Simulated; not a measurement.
# La2Ni2Mg4, r2SCAN: a self-consistent calculation at fixed positions

Program: an electronic-structure code (development build), plane waves with its own PAW datasets. The cell is strained, with displaced atoms. It was generated, and needn't be a real material.

## Input

Lengths are in Å, energies in eV and positions fractional. Keys for the starting density, mixing and convergence are left out.

```yaml
crystal:
  lattice:
    - [4.297006, -0.056447, -0.009562]
    - [2.217303, -5.206024, -0.0236]
    - [0.018914, -0.03054, -8.404934]
  atoms:
    - { symbol: La, position: [0.432027, 0.115825, 0.760328] }
    - { symbol: La, position: [0.529623, 0.900349, 0.250795] }
    - { symbol: Ni, position: [0.718516, 0.547945, 0.756088] }
    - { symbol: Ni, position: [0.293489, 0.453995, 0.24845] }
    - { symbol: Mg, position: [0.158424, 0.712055, 0.954321] }
    - { symbol: Mg, position: [0.835078, 0.307429, 0.45125] }
    - { symbol: Mg, position: [0.85086, 0.301065, 0.055088] }
    - { symbol: Mg, position: [0.162304, 0.693881, 0.555054] }
kpoints:
  mp_grid: { grid: [5, 4, 2], shift: [0.0, 0.0, 0.0] }
magnetization:
  spin_polarized: false
scf:
  occupations: { method: tetrahedron }
  lower_state_search: "off"
hamiltonian:
  pseudopotentials: { kind: paw }
  xc: r2scan
basis:
  ecutwfc: 500
```

## Result

- Free energy: -31927.0237 eV per cell, -3990.8780 eV per atom (its zero depends on the PAW datasets)
- Valence electrons: 98
- k-points at the start of the run: 22
- Spin: not polarised

Electrons near each atom are the smooth valence density's integral over a sphere (radii in Å: La 1.40, Ni 1.38, Mg 1.40). The spheres may overlap, only waves up to 11 Å⁻¹ are summed, and the values aren't ionic charges.

| Atom | Electrons |
|---|---|
| La 1 | 8.17 |
| La 2 | 8.18 |
| Ni 3 | 17.47 |
| Ni 4 | 17.48 |
| Mg 5 | 8.94 |
| Mg 6 | 8.94 |
| Mg 7 | 8.96 |
| Mg 8 | 8.92 |

Long-wave Fourier components of the smooth valence density, as its integral over the cell times exp(-iG·r), in electrons:

| h k l | d, Å | Re | Im |
|---|---|---|---|
| 0 0 1 | 8.405 | 1.46 | -0.21 |
| 0 1 0 | 5.176 | -30.5 | -0.19 |
| 0 1 1 | 4.422 | -10.2 | 0.11 |
| 0 1 -1 | 4.393 | 11.6 | 0.35 |
| 0 0 2 | 4.202 | -17.5 | 0.47 |
| 1 1 0 | 4.005 | 7.31 | -1.36 |
| 1 0 0 | 3.931 | -0.80 | -1.26 |
| 1 1 1 | 3.625 | 18.0 | -2.22 |
| 1 1 -1 | 3.606 | -18.4 | 0.58 |
| 1 0 1 | 3.563 | -17.1 | 1.06 |
| 1 0 -1 | 3.559 | 17.8 | -1.53 |
| 0 1 2 | 3.274 | 12.8 | 0.87 |
| 0 1 -2 | 3.251 | 12.9 | 0.13 |
| 1 1 2 | 2.909 | 24.0 | -0.81 |

This state isn't known to be the ground state.
